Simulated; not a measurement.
# Pt4Sb4Sc4, r2SCAN: a self-consistent calculation at fixed positions

Program: an electronic-structure code (development build), plane waves with its own PAW datasets. The cell is a crystal's, with a point defect. It was generated, and needn't be a real material.

## Input

Lengths are in Å, energies in eV and positions fractional. Keys for the starting density, mixing and convergence are left out.

```yaml
crystal:
  lattice:
    - [-6.282182, -0.054207, -0.140445]
    - [0.140445, 0.328972, 6.149468]
    - [3.265521, 6.360785, 3.473929]
  atoms:
    - { symbol: Pt, position: [0.041639, 0.006161, 0.017871] }
    - { symbol: Sb, position: [0.493683, 0.451033, 0.040466] }
    - { symbol: Pt, position: [0.789326, 0.752999, 0.529119] }
    - { symbol: Pt, position: [0.269211, 0.232385, 0.507082] }
    - { symbol: Sc, position: [0.898722, 0.118201, 0.262721] }
    - { symbol: Sc, position: [0.332433, 0.591362, 0.22747] }
    - { symbol: Sc, position: [0.624786, 0.879318, 0.728268] }
    - { symbol: Sc, position: [0.141792, 0.359554, 0.761731] }
    - { symbol: Pt, position: [0.624163, 0.350283, 0.760544] }
    - { symbol: Sb, position: [0.117673, 0.89726, 0.78303] }
    - { symbol: Sb, position: [0.863886, 0.59595, 0.28277] }
    - { symbol: Sb, position: [0.350902, 0.102699, 0.228388] }
kpoints:
  mp_grid: { grid: [3, 4, 3], shift: [0.0, 0.5, 0.5] }
magnetization:
  spin_polarized: false
scf:
  occupations: { method: fermi_dirac }
  lower_state_search: "off"
hamiltonian:
  pseudopotentials: { kind: paw }
  xc: r2scan
basis:
  ecutwfc: 500
```

## Result

- Free energy: -84708.8946 eV per cell, -7059.0745 eV per atom (its zero depends on the PAW datasets)
- Energy extrapolated to zero smearing: -84708.7903 eV per cell
- Valence electrons: 176
- k-points at the start of the run: 18
- Spin: not polarised

Electrons near each atom are the smooth valence density's integral over a sphere (radii in Å: Pt 1.40, Sb 1.40, Sc 1.40). The spheres may overlap, only waves up to 11 Å⁻¹ are summed, and the values aren't ionic charges.

| Atom | Electrons |
|---|---|
| Pt 1 | 17.72 |
| Sb 2 | 13.84 |
| Pt 3 | 17.28 |
| Pt 4 | 17.42 |
| Sc 5 | 9.82 |
| Sc 6 | 10.04 |
| Sc 7 | 9.68 |
| Sc 8 | 9.96 |
| Pt 9 | 17.02 |
| Sb 10 | 13.52 |
| Sb 11 | 13.30 |
| Sb 12 | 13.85 |

Long-wave Fourier components of the smooth valence density, as the integral over the cell of the density times exp(-iG·r), in electrons:

| h k l | d, Å | Re | Im |
|---|---|---|---|
| 0 0 1 | 6.142 | -0.42 | 1.68 |
| 0 1 1 | 5.724 | 4.88 | -2.15 |
| 1 0 -1 | 5.621 | 7.14 | -7.12 |
| 1 0 0 | 5.559 | 5.48 | -6.19 |
| 0 1 0 | 5.259 | 5.78 | -11.5 |
| 1 -1 -1 | 4.481 | -4.77 | -2.33 |
| 1 1 0 | 4.288 | -1.03 | 1.89 |
| 1 -1 -2 | 3.781 | 38.7 | 14.7 |
| 1 1 1 | 3.628 | 46.2 | 3.81 |
| 0 1 2 | 3.583 | 6.21 | 2.02 |
| 1 -1 0 | 3.478 | 46.7 | -24.7 |
| 1 0 -2 | 3.451 | 5.49 | -14.9 |
| 1 1 -1 | 3.414 | 52.6 | -9.96 |
| 1 0 1 | 3.408 | -6.52 | -11.8 |

This state isn't known to be the ground state.
